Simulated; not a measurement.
# Cs2Au2Cl6, PBE: a self-consistent calculation at fixed positions

Program: an electronic-structure code (development build), plane waves with its own PAW datasets. The cell is strained, with displaced atoms. It was generated, and needn't be a real material.

## Input

Lengths are in Å, energies in eV and positions fractional. Keys for the starting density, mixing and convergence are left out.

```yaml
crystal:
  lattice:
    - [0.038168, 5.06023, 5.086165]
    - [5.064445, 0.01612, 5.108214]
    - [5.099433, 5.117266, -0.018868]
  atoms:
    - { symbol: Cs, position: [0.245953, 0.247495, 0.255406] }
    - { symbol: Cs, position: [0.746739, 0.743883, 0.754542] }
    - { symbol: Au, position: [0.508924, 0.501578, 0.494454] }
    - { symbol: Au, position: [0.99076, 0.005664, 0.001312] }
    - { symbol: Cl, position: [0.756864, 0.234206, 0.249622] }
    - { symbol: Cl, position: [0.247592, 0.757008, 0.236007] }
    - { symbol: Cl, position: [0.253452, 0.761421, 0.758051] }
    - { symbol: Cl, position: [0.755935, 0.233193, 0.760913] }
    - { symbol: Cl, position: [0.239999, 0.23276, 0.778335] }
    - { symbol: Cl, position: [0.765538, 0.771155, 0.239122] }
kpoints:
  mp_grid: { grid: [3, 3, 3], shift: [0.5, 0.5, 0.0] }
magnetization:
  spin_polarized: false
scf:
  occupations: { method: fermi_dirac }
  lower_state_search: "off"
hamiltonian:
  pseudopotentials: { kind: paw }
  xc: pbe
basis:
  ecutwfc: 420
```

## Result

- Free energy: -44126.5827 eV per cell, -4412.6583 eV per atom (its zero depends on the PAW datasets)
- Energy extrapolated to zero smearing: -44126.5442 eV per cell
- Valence electrons: 98
- k-points at the start of the run: 14
- Spin: not polarised

Electrons near each atom are the smooth valence density's integral over a sphere (radii in Å: Cs 1.40, Au 1.40, Cl 1.28). The spheres may overlap, only waves up to 11 Å⁻¹ are summed, and the values aren't ionic charges.

| Atom | Electrons |
|---|---|
| Cs 1 | 6.70 |
| Cs 2 | 6.70 |
| Au 3 | 17.63 |
| Au 4 | 17.95 |
| Cl 5 | 6.25 |
| Cl 6 | 6.22 |
| Cl 7 | 6.23 |
| Cl 8 | 6.25 |
| Cl 9 | 6.22 |
| Cl 10 | 6.27 |

Long-wave Fourier components of the smooth valence density, as the integral over the cell of the density times exp(-iG·r), in electrons:

| h k l | d, Å | Re | Im |
|---|---|---|---|
| 0 0 1 | 5.912 | 2.59 | -0.77 |
| 1 1 1 | 5.883 | 2.54 | 0.61 |
| 0 1 0 | 5.858 | 3.08 | -0.39 |
| 1 0 0 | 5.824 | 1.33 | 1.81 |
| 1 1 0 | 5.106 | 30.9 | -0.95 |
| 1 0 1 | 5.080 | 30.7 | -0.86 |
| 0 1 1 | 5.062 | 30.7 | -0.42 |
| 0 1 -1 | 3.616 | 26.4 | -0.71 |
| 1 1 2 | 3.612 | 26.1 | -0.93 |
| 1 2 1 | 3.596 | 26.3 | 1.14 |
| 1 0 -1 | 3.594 | 26.1 | -0.32 |
| 2 1 1 | 3.587 | 26.0 | 0.20 |
| 1 -1 0 | 3.560 | 25.8 | 1.31 |
| 1 1 -1 | 3.086 | -1.81 | 1.52 |

This state isn't known to be the ground state.
